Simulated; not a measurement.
# Lu2BaNiO5, a composed functional +U: a self-consistent calculation at fixed positions

Program: an electronic-structure code (development build), plane waves with its own PAW datasets. The cell is a known structure type with other elements put in, at an estimated volume. It was generated, and needn't be a real material.

## Input

Lengths are in Å, energies in eV and positions fractional. Keys for the starting density, mixing and convergence are left out.

```yaml
crystal:
  lattice:
    - [0.0, 5.760602, 0.0]
    - [3.767673, 0.0, 0.0]
    - [1.883836, 2.880301, -5.668551]
  atoms:
    - { symbol: Lu, position: [0.2027, 0.2027, 0.5946] }
    - { symbol: Lu, position: [0.7973, 0.7973, 0.4054] }
    - { symbol: Ba, position: [0.5, 0.0, 0.0] }
    - { symbol: Ni, position: [0.0, 0.5, 0.0] }
    - { symbol: O, position: [0.3892, 0.6483, 0.7034] }
    - { symbol: O, position: [0.9074, 0.6483, 0.7034] }
    - { symbol: O, position: [0.6108, 0.3517, 0.2966] }
    - { symbol: O, position: [0.0926, 0.3517, 0.2966] }
    - { symbol: O, position: [0.0, 0.0, 0.0] }
kpoints:
  mp_grid: { grid: [4, 5, 3], shift: [0.0, 0.5, 0.5] }
magnetization:
  spin_polarized: false
scf:
  occupations: { method: fermi_dirac }
  lower_state_search: "off"
hamiltonian:
  pseudopotentials: { kind: paw }
  xc:
    exchange: { pbe: { weight: 1.0, kappa: 0.718, mu: 0.2573 } }
    correlation: lyp
  hubbard:
    projectors: all-electron-ortho-atomic
    sites: [{ species: Ni, l: d, u_eff: 1.57 }]
basis:
  ecutwfc: 420
```

## Result

- Free energy: -44231.7929 eV per cell, -4914.6437 eV per atom (its zero depends on the PAW datasets)
- Energy extrapolated to zero smearing: -44231.7184 eV per cell
- Valence electrons: 108
- k-points at the start of the run: 31
- Spin: not polarised

Electrons near each atom are the smooth valence density's integral over a sphere (radii in Å: Lu 1.40, Ba 1.40, Ni 1.38, O 0.95). The spheres may overlap, only waves up to 11 Å⁻¹ are summed, and the values aren't ionic charges.

| Atom | Electrons |
|---|---|
| Lu 1 | 22.99 |
| Lu 2 | 22.99 |
| Ba 3 | 7.37 |
| Ni 4 | 18.07 |
| O 5 | 5.68 |
| O 6 | 5.68 |
| O 7 | 5.68 |
| O 8 | 5.68 |
| O 9 | 5.80 |

Eigenvalues of the Hubbard occupation matrices (for one spin):

- Ni 4 3d: 0.57 0.76 0.98 0.98 0.99

Long-wave Fourier components of the smooth valence density, as its integral over the cell times exp(-iG·r), in electrons:

| h k l | d, Å | Re | Im |
|---|---|---|---|
| 0 0 1 | 5.669 | -13.7 | 0.00 |
| 1 0 0 | 5.136 | 28.4 | 0.00 |
| 1 0 1 | 5.136 | 28.4 | 0.00 |
| 0 1 0 | 3.575 | -6.02 | 0.00 |
| 0 1 1 | 3.575 | -6.02 | 0.00 |
| 1 0 2 | 3.160 | -13.8 | 0.00 |
| 1 0 -1 | 3.160 | -13.8 | 0.00 |
| 1 -1 0 | 3.153 | 21.5 | 0.00 |
| 1 1 1 | 3.153 | 21.5 | 0.00 |
| 2 0 1 | 2.880 | 36.7 | 0.00 |
| 0 0 2 | 2.834 | 18.4 | 0.00 |
| 1 1 0 | 2.756 | -38.5 | 0.00 |
| 1 1 2 | 2.756 | -38.5 | 0.00 |
| 1 -1 1 | 2.756 | -38.5 | 0.00 |

This state isn't known to be the ground state.
